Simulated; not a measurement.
# Pd2Pb4, PBE: a self-consistent calculation at fixed positions

Program: an electronic-structure code (development build), plane waves with its own PAW datasets. The cell is a crystal's, with a point defect. It was generated, and needn't be a real material.

## Input

Lengths are in Å, energies in eV and positions fractional. Keys for the starting density, mixing and convergence are left out.

```yaml
crystal:
  lattice:
    - [-3.763491, 3.342286, 2.782922]
    - [3.700994, -3.436275, 2.819916]
    - [3.78314, 3.455924, -2.893332]
  atoms:
    - { symbol: Pd, position: [0.312976, 0.286516, 0.012723] }
    - { symbol: Pb, position: [0.722815, 0.709894, 0.962416] }
    - { symbol: Pb, position: [0.615604, 0.26667, 0.822932] }
    - { symbol: Pb, position: [0.082454, 0.272564, 0.449292] }
    - { symbol: Pb, position: [0.291105, 0.768713, 0.043736] }
    - { symbol: Pd, position: [0.804299, 0.621274, 0.50225] }
kpoints:
  mp_grid: { grid: [4, 4, 4], shift: [0.0, 0.5, 0.5] }
magnetization:
  spin_polarized: false
scf:
  occupations: { method: fermi_dirac }
  lower_state_search: "off"
hamiltonian:
  pseudopotentials: { kind: paw }
  xc: pbe
basis:
  ecutwfc: 420
```

## Result

- Free energy: -61564.6415 eV per cell, -10260.7736 eV per atom (its zero depends on the PAW datasets)
- Energy extrapolated to zero smearing: -61564.6015 eV per cell
- Valence electrons: 92
- k-points at the start of the run: 32
- Spin: not polarised

Electrons near each atom are the smooth valence density's integral over a sphere (radii in Å: Pd 1.40, Pb 1.40). The spheres may overlap, only waves up to 11 Å⁻¹ are summed, and the values aren't ionic charges.

| Atom | Electrons |
|---|---|
| Pd 1 | 17.59 |
| Pb 2 | 12.70 |
| Pb 3 | 12.63 |
| Pb 4 | 12.02 |
| Pb 5 | 12.14 |
| Pd 6 | 17.14 |

Long-wave Fourier components of the smooth valence density, as the integral over the cell of the density times exp(-iG·r), in electrons:

| h k l | d, Å | Re | Im |
|---|---|---|---|
| 0 0 1 | 5.043 | 15.4 | 4.95 |
| 1 -1 0 | 5.018 | 19.0 | -14.6 |
| 1 0 -1 | 4.529 | -12.6 | -10.5 |
| 0 1 0 | 4.439 | -17.8 | -4.36 |
| 0 1 -1 | 4.393 | 1.78 | 1.32 |
| 1 0 0 | 4.253 | -3.78 | 2.20 |
| 1 -1 -1 | 3.741 | -7.34 | 1.54 |
| 1 -1 1 | 3.398 | 11.4 | -2.51 |
| 1 0 -2 | 2.876 | 14.8 | -5.41 |
| 2 -1 -1 | 2.827 | -16.5 | -4.88 |
| 1 -2 0 | 2.821 | -13.8 | 13.8 |
| 1 1 -1 | 2.800 | 12.6 | 10.3 |
| 0 1 1 | 2.792 | 8.50 | -2.62 |
| 0 1 -2 | 2.757 | -20.0 | 9.16 |

This state isn't known to be the ground state.
